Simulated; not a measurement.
# Li3Sb, HSE06 with spin-orbit coupling: a self-consistent calculation at fixed positions

Program: an electronic-structure code (development build), plane waves with its own PAW datasets. The cell is strained, with displaced atoms. It was generated, and needn't be a real material.

## Input

Lengths are in Å, energies in eV and positions fractional. Keys for the starting density, mixing and convergence are left out.

```yaml
crystal:
  lattice:
    - [0.014235, 3.409507, 3.397907]
    - [3.264255, 0.021539, 3.390603]
    - [3.254697, 3.392646, 0.031097]
  atoms:
    - { symbol: Li, position: [0.51303, 0.514361, 0.486439] }
    - { symbol: Li, position: [0.228787, 0.247425, 0.295134] }
    - { symbol: Li, position: [0.789912, 0.772897, 0.772497] }
    - { symbol: Sb, position: [0.995013, 0.946093, 0.016305] }
kpoints:
  mp_grid: { grid: [3, 3, 3], shift: [0, 0, 0] }
magnetization:
  noncollinear: true
  spin_orbit: true
scf:
  occupations: { method: fermi_dirac }
hamiltonian:
  pseudopotentials: { kind: paw_fr }
  xc: hse06
basis:
  ecutwfc: 420
```

## Result

The hybrid ran on the mesh above. Its free energy and density were then corrected to a 5×5×5 mesh, by adding the change that a PBE run showed between the two meshes.

- Free energy: -7103.4037 eV per cell, -1775.8509 eV per atom (its zero depends on the PAW datasets)
- Valence electrons: 24
- k-points at the start of the run: 14
- Spin: spinor wavefunctions, with every site's spin moment under 0.01 μB

Electrons near each atom are the smooth valence density's integral over a sphere (radii in Å: Li 1.40, Sb 1.40). The spheres may overlap, only waves up to 11 Å⁻¹ are summed, and the values aren't ionic charges.

| Atom | Electrons |
|---|---|
| Li 1 | 2.47 |
| Li 2 | 2.71 |
| Li 3 | 2.79 |
| Sb 4 | 13.22 |

Long-wave Fourier components of the smooth valence density, as its integral over the cell times exp(-iG·r), in electrons:

| h k l | d, Å | Re | Im |
|---|---|---|---|
| 1 1 1 | 3.881 | 7.56 | 3.36 |
| 1 0 0 | 3.858 | 9.52 | 0.46 |
| 0 1 0 | 3.848 | 8.42 | 3.76 |
| 0 0 1 | 3.833 | 8.33 | -1.22 |
| 1 0 1 | 3.390 | 7.96 | 0.37 |
| 1 1 0 | 3.378 | 7.26 | 3.67 |
| 0 1 1 | 3.252 | 7.40 | 3.27 |
| 2 1 1 | 2.407 | 11.2 | 0.67 |
| 0 1 -1 | 2.380 | 11.1 | 3.18 |
| 1 2 1 | 2.352 | 10.1 | 2.45 |
| 1 1 2 | 2.349 | 11.1 | -0.52 |
| 1 -1 0 | 2.345 | 11.4 | -2.07 |
| 1 0 -1 | 2.335 | 11.5 | 1.12 |
| 2 1 2 | 2.044 | 5.04 | 0.75 |

This state isn't known to be the ground state.
